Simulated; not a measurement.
# CuSbBa2O6, r2SCAN +U: a self-consistent calculation at fixed positions

Program: an electronic-structure code (development build), plane waves with its own PAW datasets. The cell is a known structure type with other elements put in, at an estimated volume. It was generated, and needn't be a real material.

## Input

Lengths are in Å, energies in eV and positions fractional. Keys for the starting density, mixing and convergence are left out.

```yaml
crystal:
  lattice:
    - [0.0, 3.91151047, 3.91151047]
    - [3.91151047, 0.0, 3.91151047]
    - [3.91151047, 3.91151047, 0.0]
  atoms:
    - { symbol: Cu, position: [0.0, 0.0, 0.0], spin: 2.0 }
    - { symbol: Sb, position: [0.5, 0.5, 0.5] }
    - { symbol: Ba, position: [0.25, 0.25, 0.25] }
    - { symbol: Ba, position: [0.75, 0.75, 0.75] }
    - { symbol: O, position: [0.753099156, 0.246900844, 0.246900844] }
    - { symbol: O, position: [0.246900844, 0.753099156, 0.753099156] }
    - { symbol: O, position: [0.246900844, 0.753099156, 0.246900844] }
    - { symbol: O, position: [0.753099156, 0.246900844, 0.753099156] }
    - { symbol: O, position: [0.246900844, 0.246900844, 0.753099156] }
    - { symbol: O, position: [0.753099156, 0.753099156, 0.246900844] }
kpoints:
  mp_grid: { grid: [4, 4, 4], shift: [0.0, 0.0, 0.0] }
magnetization:
  spin_polarized: true
scf:
  occupations: { method: fermi_dirac, width: 0.0712 }
hamiltonian:
  pseudopotentials: { kind: paw }
  xc: r2scan
  hubbard:
    projectors: all-electron-ortho-atomic
    sites: [{ species: Cu, l: d, u_eff: 5.67 }]
basis:
  ecutwfc: 500
```

## Result

- Free energy: -28472.8765 eV per cell, -2847.2876 eV per atom (its zero depends on the PAW datasets)
- Energy extrapolated to zero smearing: -28472.8677 eV per cell
- Valence electrons: 90
- k-points at the start of the run: 8
- Spin: collinear
- Total spin moment of the cell: about 2.0 μB

Electrons near each atom are the smooth valence density's integral over a sphere (radii in Å: Cu 1.40, Sb 1.40, Ba 1.40, O 0.95). The spheres may overlap, only waves up to 11 Å⁻¹ are summed, and the values aren't ionic charges. The spin moments are the program's own, from other spheres that don't overlap.

| Atom | Electrons | Spin moment, μB |
|---|---|---|
| Cu 1 | 19.58 | 1.03 |
| Sb 2 | 14.01 | 0.02 |
| Ba 3 | 7.50 | 0.00 |
| Ba 4 | 7.50 | 0.00 |
| O 5 | 5.79 | 0.15 |
| O 6 | 5.79 | 0.15 |
| O 7 | 5.79 | 0.15 |
| O 8 | 5.79 | 0.15 |
| O 9 | 5.79 | 0.15 |
| O 10 | 5.79 | 0.15 |

Eigenvalues of the Hubbard occupation matrices (spin up; spin down):

- Cu 1 3d: 0.99 0.99 0.99 0.99 0.99; 0.52 0.52 1.00 1.00 1.00

Long-wave Fourier components of the smooth valence density, as its integral over the cell times exp(-iG·r), in electrons:

| h k l | d, Å | Re | Im |
|---|---|---|---|
| 0 1 0 | 4.517 | 5.83 | 0.00 |
| 1 0 0 | 4.517 | 5.83 | 0.00 |
| 1 1 1 | 4.517 | 5.83 | 0.00 |
| 0 0 1 | 4.517 | 5.83 | 0.00 |
| 1 1 0 | 3.912 | 26.1 | 0.00 |
| 0 1 1 | 3.912 | 26.1 | 0.00 |
| 1 0 1 | 3.912 | 26.1 | 0.00 |
| 1 -1 0 | 2.766 | 19.1 | 0.00 |
| 0 1 -1 | 2.766 | 19.1 | 0.00 |
| 1 0 -1 | 2.766 | 19.1 | 0.00 |
| 1 2 1 | 2.766 | 19.1 | 0.00 |
| 2 1 1 | 2.766 | 19.1 | 0.00 |
| 1 1 2 | 2.766 | 19.1 | 0.00 |
| 0 2 1 | 2.359 | 5.43 | 0.00 |

This state isn't known to be the ground state.
